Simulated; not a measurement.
# Os2Sb4, r2SCAN: a self-consistent calculation at fixed positions

Program: an electronic-structure code (development build), plane waves with its own PAW datasets. The cell matches entry 9009918 of the Crystallography Open Database, at 1.015 times its volume per atom.

## Input

Lengths are in Å, energies in eV and positions fractional. Keys for the starting density, mixing and convergence are left out.

```yaml
crystal:
  lattice:
    - [5.97103, 0.0, 0.0]
    - [0.0, 6.72099, 0.0]
    - [0.0, 0.0, 3.227076]
  atoms:
    - { symbol: Os, position: [0.0, 0.0, 0.0] }
    - { symbol: Os, position: [0.5, 0.5, 0.5] }
    - { symbol: Sb, position: [0.1848, 0.3596, 0.0] }
    - { symbol: Sb, position: [0.8152, 0.6404, 0.0] }
    - { symbol: Sb, position: [0.6848, 0.1404, 0.5] }
    - { symbol: Sb, position: [0.3152, 0.8596, 0.5] }
kpoints:
  mp_grid: { grid: [3, 3, 6], shift: [0.5, 0.5, 0.0] }
magnetization:
  spin_polarized: false
scf:
  occupations: { method: fermi_dirac }
  lower_state_search: "off"
hamiltonian:
  pseudopotentials: { kind: paw }
  xc: r2scan
basis:
  ecutwfc: 500
```

## Result

- Free energy: -48792.1138 eV per cell, -8132.0190 eV per atom (its zero depends on the PAW datasets)
- Energy extrapolated to zero smearing: -48792.1109 eV per cell
- Valence electrons: 92
- k-points at the start of the run: 16
- Spin: not polarised

Electrons near each atom are the smooth valence density's integral over a sphere (radii in Å: Os 1.40, Sb 1.40). The spheres may overlap, only waves up to 11 Å⁻¹ are summed, and the values aren't ionic charges.

| Atom | Electrons |
|---|---|
| Os 1 | 15.01 |
| Os 2 | 15.01 |
| Sb 3 | 13.27 |
| Sb 4 | 13.27 |
| Sb 5 | 13.27 |
| Sb 6 | 13.27 |

Long-wave Fourier components of the smooth valence density, as its integral over the cell times exp(-iG·r), in electrons:

| h k l | d, Å | Re | Im |
|---|---|---|---|
| 1 1 0 | 4.464 | 13.0 | 0.00 |
| 1 -1 0 | 4.464 | 13.0 | 0.00 |
| 0 2 0 | 3.361 | 12.8 | 0.00 |
| 2 0 0 | 2.986 | -5.98 | 0.00 |
| 1 2 0 | 2.929 | 31.1 | 0.00 |
| 1 -2 0 | 2.929 | -31.1 | 0.00 |
| 0 1 1 | 2.909 | -4.26 | 0.00 |
| 0 1 -1 | 2.909 | -4.26 | 0.00 |
| 1 0 1 | 2.839 | 30.9 | 0.00 |
| 1 0 -1 | 2.839 | 30.9 | 0.00 |
| 2 1 0 | 2.728 | -18.4 | 0.00 |
| 2 -1 0 | 2.728 | 18.4 | 0.00 |
| 1 1 1 | 2.615 | -22.2 | 0.00 |
| 1 1 -1 | 2.615 | -22.2 | 0.00 |

This state isn't known to be the ground state.
